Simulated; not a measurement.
# Re4S4, PBE: a self-consistent calculation at fixed positions

Program: an electronic-structure code (development build), plane waves with its own PAW datasets. The cell is a known structure type with other elements put in, at an estimated volume. It was generated, and needn't be a real material.

## Input

Lengths are in Å, energies in eV and positions fractional. Keys for the starting density, mixing and convergence are left out.

```yaml
crystal:
  lattice:
    - [3.850695, 0.0, 0.0]
    - [0.0, 3.850695, 0.0]
    - [0.0, 0.0, 10.886996]
  atoms:
    - { symbol: Re, position: [0.25, 0.25, 0.157] }
    - { symbol: Re, position: [0.25, 0.25, 0.657] }
    - { symbol: Re, position: [0.75, 0.75, 0.343] }
    - { symbol: Re, position: [0.75, 0.75, 0.843] }
    - { symbol: S, position: [0.0, 0.0, 0.0] }
    - { symbol: S, position: [0.5, 0.0, 0.5] }
    - { symbol: S, position: [0.5, 0.5, 0.0] }
    - { symbol: S, position: [0.0, 0.5, 0.5] }
kpoints:
  mp_grid: { grid: [5, 5, 2], shift: [0.0, 0.0, 0.0] }
magnetization:
  spin_polarized: false
scf:
  occupations: { method: fermi_dirac }
  lower_state_search: "off"
hamiltonian:
  pseudopotentials: { kind: paw }
  xc: pbe
basis:
  ecutwfc: 420
```

## Result

- Free energy: -47066.3033 eV per cell, -5883.2879 eV per atom (its zero depends on the PAW datasets)
- Energy extrapolated to zero smearing: -47066.1005 eV per cell
- Valence electrons: 84
- k-points at the start of the run: 12
- Spin: not polarised

Electrons near each atom are the smooth valence density's integral over a sphere (radii in Å: Re 1.40, S 1.32). The spheres may overlap, only waves up to 11 Å⁻¹ are summed, and the values aren't ionic charges.

| Atom | Electrons |
|---|---|
| Re 1 | 13.55 |
| Re 2 | 13.55 |
| Re 3 | 13.55 |
| Re 4 | 13.55 |
| S 5 | 5.72 |
| S 6 | 5.72 |
| S 7 | 5.72 |
| S 8 | 5.72 |

Long-wave Fourier components of the smooth valence density, as its integral over the cell times exp(-iG·r), in electrons:

| h k l | d, Å | Re | Im |
|---|---|---|---|
| 0 0 2 | 5.444 | -0.71 | 0.00 |
| 0 1 2 | 3.144 | -31.6 | 0.00 |
| 0 1 -2 | 3.144 | 31.6 | 0.00 |
| 1 0 2 | 3.144 | -31.6 | 0.00 |
| 1 0 -2 | 3.144 | 31.6 | 0.00 |
| 1 1 0 | 2.723 | -29.1 | 0.00 |
| 1 -1 0 | 2.723 | 29.1 | 0.00 |
| 0 0 4 | 2.722 | -12.5 | 0.00 |
| 1 1 1 | 2.642 | 7.95 | 0.00 |
| 1 1 -1 | 2.642 | 7.95 | 0.00 |
| 1 -1 1 | 2.642 | 7.95 | 0.00 |
| 1 -1 -1 | 2.642 | 7.95 | 0.00 |
| 1 1 2 | 2.435 | 9.51 | 0.00 |
| 1 1 -2 | 2.435 | 9.51 | 0.00 |

This state isn't known to be the ground state.
